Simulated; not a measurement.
# Cu2PrRh2, PBE: a self-consistent calculation at fixed positions

Program: an electronic-structure code (development build), plane waves with its own PAW datasets. The cell is a known structure type with other elements put in, then strained and with its atoms displaced. It was generated, and needn't be a real material.

## Input

Lengths are in Å, energies in eV and positions fractional. Keys for the starting density, mixing and convergence are left out.

```yaml
crystal:
  lattice:
    - [0.023359, 4.054631, -0.019359]
    - [4.047421, 0.023359, 0.022715]
    - [2.006797, 2.063363, -5.138166]
  atoms:
    - { symbol: Cu, position: [0.371277, 0.362513, 0.243138] }
    - { symbol: Cu, position: [0.590397, 0.621037, 0.7464] }
    - { symbol: Pr, position: [0.996301, 0.983392, 0.985989] }
    - { symbol: Rh, position: [0.723635, 0.285524, 0.489587] }
    - { symbol: Rh, position: [0.238303, 0.741486, 0.499703] }
kpoints:
  mp_grid: { grid: [5, 5, 4], shift: [0.5, 0.0, 0.5] }
magnetization:
  spin_polarized: false
scf:
  occupations: { method: fermi_dirac }
  lower_state_search: "off"
hamiltonian:
  pseudopotentials: { kind: paw }
  xc: pbe
basis:
  ecutwfc: 420
```

## Result

- Free energy: -32990.5434 eV per cell, -6598.1087 eV per atom (its zero depends on the PAW datasets)
- Energy extrapolated to zero smearing: -32990.2978 eV per cell
- Valence electrons: 85
- k-points at the start of the run: 50
- Spin: not polarised

Electrons near each atom are the smooth valence density's integral over a sphere (radii in Å: Cu 1.40, Pr 1.40, Rh 1.40). The spheres may overlap, only waves up to 11 Å⁻¹ are summed, and the values aren't ionic charges.

| Atom | Electrons |
|---|---|
| Cu 1 | 19.01 |
| Cu 2 | 19.08 |
| Pr 3 | 10.39 |
| Rh 4 | 16.41 |
| Rh 5 | 16.39 |

Long-wave Fourier components of the smooth valence density, as its integral over the cell times exp(-iG·r), in electrons:

| h k l | d, Å | Re | Im |
|---|---|---|---|
| 0 0 1 | 5.139 | -19.1 | -0.13 |
| 1 0 1 | 3.784 | -11.0 | -2.01 |
| 0 1 0 | 3.780 | -18.0 | -0.06 |
| 1 0 0 | 3.759 | -18.2 | -2.93 |
| 0 1 1 | 3.751 | -13.4 | -0.70 |
| 1 1 1 | 2.881 | 12.4 | 5.53 |
| 1 -1 0 | 2.848 | 13.5 | -2.59 |
| 0 1 -1 | 2.630 | 27.2 | 0.06 |
| 1 0 2 | 2.629 | 22.6 | 4.33 |
| 1 0 -1 | 2.605 | 21.5 | 1.21 |
| 0 1 2 | 2.601 | 20.9 | 3.37 |
| 0 0 2 | 2.570 | -4.28 | 0.22 |
| 1 1 0 | 2.514 | 23.9 | 1.48 |
| 1 1 2 | 2.512 | 20.6 | 2.76 |

This state isn't known to be the ground state.
